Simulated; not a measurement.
# AsTb3Si2, PBE: a self-consistent calculation at fixed positions

Program: an electronic-structure code (development build), plane waves with its own PAW datasets. The cell is a crystal's, with a point defect. It was generated, and needn't be a real material.

## Input

Lengths are in Å, energies in eV and positions fractional. Keys for the starting density, mixing and convergence are left out.

```yaml
crystal:
  lattice:
    - [4.289298, 0.023661, -0.080273]
    - [0.023661, 4.239279, -0.078912]
    - [-0.151083, -0.148521, 8.025604]
  atoms:
    - { symbol: As, position: [0.818286, 0.270806, 0.997704] }
    - { symbol: Tb, position: [0.200463, 0.765002, 0.994284] }
    - { symbol: Si, position: [0.263627, 0.240704, 0.249477] }
    - { symbol: Si, position: [0.711218, 0.728178, 0.77445] }
    - { symbol: Tb, position: [0.223059, 0.270552, 0.656099] }
    - { symbol: Tb, position: [0.74998, 0.782949, 0.355488] }
kpoints:
  mp_grid: { grid: [4, 4, 3], shift: [0.5, 0.5, 0.5] }
magnetization:
  spin_polarized: false
scf:
  occupations: { method: fermi_dirac }
  lower_state_search: "off"
hamiltonian:
  pseudopotentials: { kind: paw }
  xc: pbe
basis:
  ecutwfc: 420
```

## Result

- Free energy: -35946.6651 eV per cell, -5991.1108 eV per atom (its zero depends on the PAW datasets)
- Energy extrapolated to zero smearing: -35945.4765 eV per cell
- Valence electrons: 80
- k-points at the start of the run: 24
- Spin: not polarised

Electrons near each atom are the smooth valence density's integral over a sphere (radii in Å: As 1.40, Tb 1.40, Si 1.40). The spheres may overlap, only waves up to 11 Å⁻¹ are summed, and the values aren't ionic charges.

| Atom | Electrons |
|---|---|
| As 1 | 14.11 |
| Tb 2 | 17.14 |
| Si 3 | 3.20 |
| Si 4 | 3.28 |
| Tb 5 | 16.82 |
| Tb 6 | 16.80 |

Long-wave Fourier components of the smooth valence density, as its integral over the cell times exp(-iG·r), in electrons:

| h k l | d, Å | Re | Im |
|---|---|---|---|
| 0 0 1 | 8.017 | 11.6 | 1.53 |
| 1 0 0 | 4.287 | 11.2 | -2.73 |
| 0 1 0 | 4.237 | 0.69 | 2.24 |
| 0 0 2 | 4.009 | 13.0 | 2.64 |
| 1 0 -1 | 3.840 | -10.8 | -5.10 |
| 0 1 -1 | 3.804 | -18.6 | 5.88 |
| 1 0 1 | 3.723 | 26.0 | -1.30 |
| 0 1 1 | 3.690 | 16.5 | -2.22 |
| 1 1 0 | 3.029 | -5.24 | -1.30 |
| 1 -1 0 | 2.998 | 4.29 | 4.09 |
| 1 0 -2 | 2.984 | 28.9 | 1.28 |
| 0 1 -2 | 2.967 | 22.2 | -0.57 |
| 1 1 -1 | 2.884 | 29.7 | -3.87 |
| 1 0 2 | 2.875 | -13.8 | -1.54 |

This state isn't known to be the ground state.
